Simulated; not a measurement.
# P4Cu2Y2, PBE: a self-consistent calculation at fixed positions

Program: an electronic-structure code (development build), plane waves with its own PAW datasets. The cell matches entry 1531280 of the Crystallography Open Database, at 0.973 times its volume per atom.

## Input

Lengths are in Å, energies in eV and positions fractional. Keys for the starting density, mixing and convergence are left out.

```yaml
crystal:
  lattice:
    - [2.620777, 2.64907, 0.0]
    - [2.620777, -2.64907, 0.0]
    - [0.0, 0.0, -9.604978]
  atoms:
    - { symbol: P, position: [0.25, 0.25, 0.0] }
    - { symbol: P, position: [0.75, 0.75, 0.0] }
    - { symbol: Cu, position: [0.25, 0.25, 0.5] }
    - { symbol: Cu, position: [0.75, 0.75, 0.5] }
    - { symbol: "Y", position: [0.25, 0.75, 0.76584] }
    - { symbol: "Y", position: [0.75, 0.25, 0.23416] }
    - { symbol: P, position: [0.25, 0.75, 0.3414] }
    - { symbol: P, position: [0.75, 0.25, 0.6586] }
kpoints:
  mp_grid: { grid: [5, 5, 2], shift: [0.0, 0.0, 0.5] }
magnetization:
  spin_polarized: false
scf:
  occupations: { method: methfessel_paxton, width: 0.0614 }
  lower_state_search: "off"
hamiltonian:
  pseudopotentials: { kind: paw }
  xc: pbe
basis:
  ecutwfc: 420
```

## Result

- Free energy: -23977.5079 eV per cell, -2997.1885 eV per atom (its zero depends on the PAW datasets)
- Energy extrapolated to zero smearing: -23977.5065 eV per cell
- Valence electrons: 80
- k-points at the start of the run: 9
- Spin: not polarised

Electrons near each atom are the smooth valence density's integral over a sphere (radii in Å: P 1.39, Cu 1.40, Y 1.40). The spheres may overlap, only waves up to 11 Å⁻¹ are summed, and the values aren't ionic charges.

| Atom | Electrons |
|---|---|
| P 1 | 4.50 |
| P 2 | 4.50 |
| Cu 3 | 18.95 |
| Cu 4 | 18.95 |
| Y 5 | 9.03 |
| Y 6 | 9.03 |
| P 7 | 4.79 |
| P 8 | 4.79 |

Long-wave Fourier components of the smooth valence density, as its integral over the cell times exp(-iG·r), in electrons:

| h k l | d, Å | Re | Im |
|---|---|---|---|
| 0 0 1 | 9.605 | -30.7 | 0.00 |
| 0 0 2 | 4.803 | 22.3 | 0.00 |
| 0 1 1 | 3.474 | -8.18 | 0.00 |
| 0 1 -1 | 3.474 | 8.18 | 0.00 |
| 1 0 1 | 3.474 | 8.18 | 0.00 |
| 1 0 -1 | 3.474 | -8.18 | 0.00 |
| 0 0 3 | 3.202 | -25.3 | 0.00 |
| 0 1 2 | 2.944 | -5.17 | 0.00 |
| 0 1 -2 | 2.944 | 5.17 | 0.00 |
| 1 0 2 | 2.944 | 5.17 | 0.00 |
| 1 0 -2 | 2.944 | -5.17 | 0.00 |
| 1 -1 0 | 2.649 | 18.4 | 0.00 |
| 1 1 0 | 2.621 | -18.4 | 0.00 |
| 1 -1 1 | 2.554 | -24.1 | 0.00 |

This state isn't known to be the ground state.
